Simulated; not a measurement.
# F2Sr2Se2Cu2Au, r2SCAN: a self-consistent calculation at fixed positions

Program: an electronic-structure code (development build), plane waves with its own PAW datasets. The cell is a crystal's, with a point defect. It was generated, and needn't be a real material.

## Input

Lengths are in Å, energies in eV and positions fractional. Keys for the starting density, mixing and convergence are left out.

```yaml
crystal:
  lattice:
    - [4.351898, -0.04532, 0.059361]
    - [-0.04532, 4.320338, 0.012827]
    - [0.129182, 0.027915, 9.266326]
  atoms:
    - { symbol: F, position: [0.248664, 0.746344, 0.498579], spin: 0.0 }
    - { symbol: F, position: [0.753505, 0.25697, 0.501955], spin: 0.0 }
    - { symbol: Sr, position: [0.247889, 0.250708, 0.154799], spin: 0.0 }
    - { symbol: Sr, position: [0.748, 0.75164, 0.839591], spin: 0.0 }
    - { symbol: Se, position: [0.249014, 0.250442, 0.669178], spin: 0.0 }
    - { symbol: Se, position: [0.743314, 0.75761, 0.327922], spin: 0.0 }
    - { symbol: Cu, position: [0.258529, 0.749368, 0.997869], spin: 1.0 }
    - { symbol: Cu, position: [0.750832, 0.253325, 0.001094], spin: 1.0 }
    - { symbol: Au, position: [0.100352, 0.445231, 0.472319], spin: 0.0 }
kpoints:
  mp_grid: { grid: [4, 4, 2], shift: [0.0, 0.5, 0.5] }
magnetization:
  spin_polarized: true
scf:
  occupations: { method: fermi_dirac }
hamiltonian:
  pseudopotentials: { kind: paw }
  xc: r2scan
total_charge: -1
basis:
  ecutwfc: 500
```

## Result

- Free energy: -46087.7539 eV per cell, -5120.8615 eV per atom (its zero depends on the PAW datasets)
- Energy extrapolated to zero smearing: -46087.7437 eV per cell
- Valence electrons: 124
- k-points at the start of the run: 16
- Spin: collinear, with every site's spin moment under 0.01 μB

Electrons near each atom are the smooth valence density's integral over a sphere (radii in Å: F 0.96, Sr 1.40, Se 1.40, Cu 1.40, Au 1.40). The spheres may overlap, only waves up to 11 Å⁻¹ are summed, and the values aren't ionic charges.

| Atom | Electrons |
|---|---|
| F 1 | 7.61 |
| F 2 | 7.00 |
| Sr 3 | 8.31 |
| Sr 4 | 8.27 |
| Se 5 | 15.55 |
| Se 6 | 15.11 |
| Cu 7 | 18.67 |
| Cu 8 | 18.67 |
| Au 9 | 21.00 |

Long-wave Fourier components of the smooth valence density, as its integral over the cell times exp(-iG·r), in electrons:

| h k l | d, Å | Re | Im |
|---|---|---|---|
| 0 0 1 | 9.264 | 0.76 | -2.94 |
| 0 0 2 | 4.632 | 40.5 | 4.93 |
| 1 0 0 | 4.350 | 10.8 | -8.59 |
| 0 1 0 | 4.320 | -14.0 | -5.12 |
| 1 0 1 | 3.980 | -0.86 | 6.61 |
| 0 1 1 | 3.925 | 23.8 | 6.63 |
| 0 1 -1 | 3.905 | 1.39 | 3.01 |
| 1 0 -1 | 3.896 | -22.7 | 9.69 |
| 1 0 2 | 3.216 | -16.2 | -4.62 |
| 0 1 2 | 3.169 | -39.0 | -7.95 |
| 0 1 -2 | 3.149 | 15.7 | -1.14 |
| 1 0 -2 | 3.128 | 33.0 | -9.95 |
| 1 -1 0 | 3.098 | -15.4 | 11.8 |
| 0 0 3 | 3.088 | 21.2 | -5.49 |

This state isn't known to be the ground state.
